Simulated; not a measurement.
# Pt3S4Cs2, PBE: a self-consistent calculation at fixed positions

Program: an electronic-structure code (development build), plane waves with its own PAW datasets. The cell is strained, with displaced atoms. It was generated, and needn't be a real material.

## Input

Lengths are in Å, energies in eV and positions fractional. Keys for the starting density, mixing and convergence are left out.

```yaml
crystal:
  lattice:
    - [-5.30736, 0.103089, 3.177733]
    - [5.512648, 0.024809, 3.526627]
    - [0.053629, 6.994484, 3.488285]
  atoms:
    - { symbol: Pt, position: [0.000514, 0.001117, 0.989034] }
    - { symbol: S, position: [0.712018, 0.029488, 0.251474] }
    - { symbol: S, position: [0.291924, 0.961335, 0.784796] }
    - { symbol: S, position: [0.957261, 0.268081, 0.760466] }
    - { symbol: S, position: [0.05833, 0.734868, 0.236831] }
    - { symbol: Pt, position: [0.959551, 0.471691, 0.032827] }
    - { symbol: Pt, position: [0.499346, 0.000632, 0.993689] }
    - { symbol: Cs, position: [0.667335, 0.650246, 0.681631] }
    - { symbol: Cs, position: [0.357617, 0.352565, 0.29613] }
kpoints:
  mp_grid: { grid: [4, 4, 3], shift: [0.5, 0.5, 0.0] }
magnetization:
  spin_polarized: false
scf:
  occupations: { method: fermi_dirac }
  lower_state_search: "off"
hamiltonian:
  pseudopotentials: { kind: paw }
  xc: pbe
basis:
  ecutwfc: 420
```

## Result

- Free energy: -52524.0852 eV per cell, -5836.0095 eV per atom (its zero depends on the PAW datasets)
- Energy extrapolated to zero smearing: -52524.0700 eV per cell
- Valence electrons: 96
- k-points at the start of the run: 24
- Spin: not polarised

Electrons near each atom are the smooth valence density's integral over a sphere (radii in Å: Pt 1.40, S 1.32, Cs 1.40). The spheres may overlap, only waves up to 11 Å⁻¹ are summed, and the values aren't ionic charges.

| Atom | Electrons |
|---|---|
| Pt 1 | 17.13 |
| S 2 | 5.28 |
| S 3 | 5.46 |
| S 4 | 5.33 |
| S 5 | 5.30 |
| Pt 6 | 16.74 |
| Pt 7 | 17.01 |
| Cs 8 | 6.69 |
| Cs 9 | 6.70 |

Long-wave Fourier components of the smooth valence density, as the integral over the cell of the density times exp(-iG·r), in electrons:

| h k l | d, Å | Re | Im |
|---|---|---|---|
| 0 0 1 | 6.926 | 45.3 | -2.06 |
| 0 1 1 | 5.444 | 16.6 | 1.58 |
| 1 -1 0 | 5.402 | -11.0 | -1.72 |
| 0 1 0 | 5.345 | 16.2 | -2.55 |
| 1 0 1 | 5.213 | 14.4 | 0.13 |
| 1 0 0 | 5.068 | 14.1 | 3.80 |
| 1 -1 1 | 4.293 | -17.7 | 1.31 |
| 1 -1 -1 | 4.226 | -17.3 | -4.68 |
| 0 1 2 | 3.672 | 15.9 | 8.08 |
| 1 0 2 | 3.619 | 16.4 | -1.37 |
| 0 1 -1 | 3.581 | 16.4 | -6.37 |
| 1 0 -1 | 3.476 | 14.4 | 3.08 |
| 0 0 2 | 3.463 | 17.2 | -1.70 |
| 1 1 1 | 3.345 | 7.63 | -3.50 |

This state isn't known to be the ground state.
